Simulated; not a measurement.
# Yb4Ge8Li4, a composed functional: a self-consistent calculation at fixed positions

Program: an electronic-structure code (development build), plane waves with its own PAW datasets. The cell is strained, with displaced atoms. It was generated, and needn't be a real material.

## Input

Lengths are in Å, energies in eV and positions fractional. Keys for the starting density, mixing and convergence are left out.

```yaml
crystal:
  lattice:
    - [8.080781, -0.03761, -0.001405]
    - [-0.018392, 3.973091, 0.010036]
    - [-0.001863, 0.027204, 10.599477]
  atoms:
    - { symbol: Yb, position: [0.147912, 0.200299, 0.371408] }
    - { symbol: Yb, position: [0.361632, 0.800108, 0.864776] }
    - { symbol: Yb, position: [0.639398, 0.179919, 0.123514] }
    - { symbol: Yb, position: [0.893622, 0.704829, 0.62161] }
    - { symbol: Ge, position: [0.127991, 0.300753, 0.65953] }
    - { symbol: Ge, position: [0.328683, 0.828288, 0.156536] }
    - { symbol: Ge, position: [0.662565, 0.25662, 0.819736] }
    - { symbol: Ge, position: [0.858742, 0.78284, 0.331356] }
    - { symbol: Ge, position: [0.224314, 0.238986, 0.06554] }
    - { symbol: Ge, position: [0.257558, 0.808435, 0.574998] }
    - { symbol: Ge, position: [0.673121, 0.301498, 0.431631] }
    - { symbol: Ge, position: [0.763046, 0.658108, 0.951411] }
    - { symbol: Li, position: [0.435658, 0.235839, 0.610406] }
    - { symbol: Li, position: [0.030203, 0.807815, 0.087196] }
    - { symbol: Li, position: [0.061479, 0.218358, 0.910836] }
    - { symbol: Li, position: [0.517949, 0.771754, 0.372608] }
kpoints:
  mp_grid: { grid: [3, 5, 2], shift: [0.5, 0.5, 0.0] }
magnetization:
  spin_polarized: false
scf:
  occupations: { method: fermi_dirac }
  lower_state_search: "off"
hamiltonian:
  pseudopotentials: { kind: paw }
  xc:
    exchange: { pbe: { weight: 1.0, kappa: 1.29, mu: 0.1987 } }
    correlation: { pbe: { weight: 1.0, beta: 0.0762 } }
basis:
  ecutwfc: 420
```

## Result

- Free energy: -90192.2978 eV per cell, -5637.0186 eV per atom (its zero depends on the PAW datasets)
- Energy extrapolated to zero smearing: -90192.0598 eV per cell
- Valence electrons: 220
- k-points at the start of the run: 16
- Spin: not polarised

Electrons near each atom are the smooth valence density's integral over a sphere (radii in Å: Yb 1.40, Ge 1.40, Li 1.40). The spheres may overlap, only waves up to 11 Å⁻¹ are summed, and the values aren't ionic charges.

| Atom | Electrons |
|---|---|
| Yb 1 | 22.01 |
| Yb 2 | 21.98 |
| Yb 3 | 22.00 |
| Yb 4 | 22.09 |
| Ge 5 | 13.21 |
| Ge 6 | 13.30 |
| Ge 7 | 12.92 |
| Ge 8 | 12.82 |
| Ge 9 | 13.42 |
| Ge 10 | 13.18 |
| Ge 11 | 12.84 |
| Ge 12 | 13.01 |
| Li 13 | 2.96 |
| Li 14 | 2.93 |
| Li 15 | 3.02 |
| Li 16 | 2.88 |

Long-wave Fourier components of the smooth valence density, as its integral over the cell times exp(-iG·r), in electrons:

| h k l | d, Å | Re | Im |
|---|---|---|---|
| 0 0 1 | 10.599 | 0.04 | 0.01 |
| 1 0 0 | 8.081 | 2.96 | -7.26 |
| 1 0 -1 | 6.427 | -40.8 | -0.28 |
| 1 0 1 | 6.425 | -36.4 | 5.76 |
| 0 0 2 | 5.300 | 9.75 | -5.25 |
| 1 0 -2 | 4.432 | 7.42 | 9.75 |
| 1 0 2 | 4.431 | -7.02 | -8.36 |
| 2 0 0 | 4.040 | -53.3 | -11.7 |
| 0 1 0 | 3.973 | 14.9 | -1.99 |
| 2 0 -1 | 3.776 | 11.9 | -3.84 |
| 2 0 1 | 3.775 | -36.0 | 9.50 |
| 0 1 1 | 3.726 | -16.7 | -18.3 |
| 0 1 -1 | 3.714 | 32.4 | 16.7 |
| 1 -1 0 | 3.579 | -11.8 | -26.8 |

This state isn't known to be the ground state.
